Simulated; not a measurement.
# Pr2Cs2Cd2Se6, PBE: a self-consistent calculation at fixed positions

Program: an electronic-structure code (development build), plane waves with its own PAW datasets. The cell matches entry 4313790 of the Crystallography Open Database, at 0.988 times its volume per atom.

## Input

Lengths are in Å, energies in eV and positions fractional. Keys for the starting density, mixing and convergence are left out.

```yaml
crystal:
  lattice:
    - [4.338294, 0.0, 0.0]
    - [2.169147, -7.842216, 0.0]
    - [0.0, 0.0, -11.30291]
  atoms:
    - { symbol: Pr, position: [0.0, 0.0, 0.0] }
    - { symbol: Pr, position: [0.0, 0.0, 0.5] }
    - { symbol: Cs, position: [0.74229, 0.51542, 0.75] }
    - { symbol: Cs, position: [0.25771, 0.48458, 0.25] }
    - { symbol: Cd, position: [0.46007, 0.07986, 0.75] }
    - { symbol: Cd, position: [0.53993, 0.92014, 0.25] }
    - { symbol: Se, position: [0.06055, 0.8789, 0.75] }
    - { symbol: Se, position: [0.93945, 0.1211, 0.25] }
    - { symbol: Se, position: [0.37708, 0.24584, 0.94766] }
    - { symbol: Se, position: [0.62292, 0.75416, 0.44766] }
    - { symbol: Se, position: [0.62292, 0.75416, 0.05234] }
    - { symbol: Se, position: [0.37708, 0.24584, 0.55234] }
kpoints:
  mp_grid: { grid: [4, 3, 2], shift: [0.0, 0.5, 0.5] }
magnetization:
  spin_polarized: false
scf:
  occupations: { method: fermi_dirac }
  lower_state_search: "off"
hamiltonian:
  pseudopotentials: { kind: paw }
  xc: pbe
basis:
  ecutwfc: 420
```

## Result

- Free energy: -74549.1407 eV per cell, -6212.4284 eV per atom (its zero depends on the PAW datasets)
- Energy extrapolated to zero smearing: -74548.6107 eV per cell
- Valence electrons: 180
- k-points at the start of the run: 7
- Spin: not polarised

Electrons near each atom are the smooth valence density's integral over a sphere (radii in Å: Pr 1.40, Cs 1.40, Cd 1.40, Se 1.40). The spheres may overlap, only waves up to 11 Å⁻¹ are summed, and the values aren't ionic charges.

| Atom | Electrons |
|---|---|
| Pr 1 | 10.37 |
| Pr 2 | 10.37 |
| Cs 3 | 6.70 |
| Cs 4 | 6.70 |
| Cd 5 | 18.84 |
| Cd 6 | 18.84 |
| Se 7 | 15.11 |
| Se 8 | 15.11 |
| Se 9 | 15.07 |
| Se 10 | 15.07 |
| Se 11 | 15.07 |
| Se 12 | 15.07 |

Long-wave Fourier components of the smooth valence density, as its integral over the cell times exp(-iG·r), in electrons:

| h k l | d, Å | Re | Im |
|---|---|---|---|
| 0 1 0 | 7.842 | 63.6 | 0.00 |
| 0 1 1 | 6.443 | 14.8 | 0.00 |
| 0 1 -1 | 6.443 | -14.8 | 0.00 |
| 0 0 2 | 5.652 | -11.3 | 0.00 |
| 0 1 2 | 4.585 | -19.3 | 0.00 |
| 0 1 -2 | 4.585 | -19.3 | 0.00 |
| 1 0 0 | 4.181 | -28.5 | 0.00 |
| 1 1 0 | 4.181 | -28.5 | 0.00 |
| 1 0 1 | 3.922 | 19.4 | 0.00 |
| 1 0 -1 | 3.922 | -19.4 | 0.00 |
| 1 1 1 | 3.922 | -19.4 | 0.00 |
| 1 1 -1 | 3.922 | 19.4 | 0.00 |
| 0 2 0 | 3.921 | -8.46 | 0.00 |
| 0 2 1 | 3.704 | 3.36 | 0.00 |

This state isn't known to be the ground state.
